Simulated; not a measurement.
# F3RbTb, a composed functional: a self-consistent calculation at fixed positions

Program: an electronic-structure code (development build), plane waves with its own PAW datasets. The cell is a known structure type with other elements put in, then strained and with its atoms displaced. It was generated, and needn't be a real material.

## Input

Lengths are in Å, energies in eV and positions fractional. Keys for the starting density, mixing and convergence are left out.

```yaml
crystal:
  lattice:
    - [4.401648, -0.057433, -0.022682]
    - [-0.057433, 4.30856, -0.031308]
    - [-0.022682, -0.031308, 4.555075]
  atoms:
    - { symbol: F, position: [0.013997, 0.516034, 0.504626] }
    - { symbol: F, position: [0.466653, 0.996061, 0.503886] }
    - { symbol: F, position: [0.509628, 0.48138, 0.977179] }
    - { symbol: Rb, position: [0.008309, 0.987763, 0.033273] }
    - { symbol: Tb, position: [0.497466, 0.51072, 0.502289] }
kpoints:
  mp_grid: { grid: [4, 4, 4], shift: [0.5, 0.0, 0.5] }
magnetization:
  spin_polarized: false
scf:
  occupations: { method: fermi_dirac, width: 0.0583 }
  lower_state_search: standard
hamiltonian:
  pseudopotentials: { kind: paw }
  xc: { exchange: r2scan, correlation: pbe }
basis:
  ecutwfc: 500
```

## Result

- Free energy: -15664.8625 eV per cell, -3132.9725 eV per atom (its zero depends on the PAW datasets)
- Energy extrapolated to zero smearing: -15664.8075 eV per cell
- Valence electrons: 49
- k-points at the start of the run: 32
- Spin: not polarised

Electrons near each atom are the smooth valence density's integral over a sphere (radii in Å: F 0.96, Rb 1.40, Tb 1.40). The spheres may overlap, only waves up to 11 Å⁻¹ are summed, and the values aren't ionic charges.

| Atom | Electrons |
|---|---|
| F 1 | 6.81 |
| F 2 | 6.82 |
| F 3 | 6.78 |
| Rb 4 | 7.49 |
| Tb 5 | 17.20 |

Long-wave Fourier components of the smooth valence density, as its integral over the cell times exp(-iG·r), in electrons:

| h k l | d, Å | Re | Im |
|---|---|---|---|
| 0 0 1 | 4.554 | -15.3 | 0.20 |
| 1 0 0 | 4.400 | -14.9 | -2.04 |
| 0 1 0 | 4.307 | -14.8 | 1.48 |
| 1 0 -1 | 3.181 | 10.9 | 3.88 |
| 0 1 -1 | 3.152 | 10.7 | 0.05 |
| 1 0 1 | 3.148 | 10.7 | 0.13 |
| 1 -1 0 | 3.120 | 10.7 | -1.69 |
| 0 1 1 | 3.107 | 10.8 | -3.74 |
| 1 1 0 | 3.038 | 10.8 | -0.45 |
| 1 -1 1 | 2.577 | 7.87 | -1.27 |
| 1 -1 -1 | 2.570 | 7.74 | -1.05 |
| 1 1 -1 | 2.548 | 7.68 | 1.21 |
| 1 1 1 | 2.507 | 7.54 | 1.03 |
| 0 0 2 | 2.277 | 25.2 | -0.47 |

This state isn't known to be the ground state.
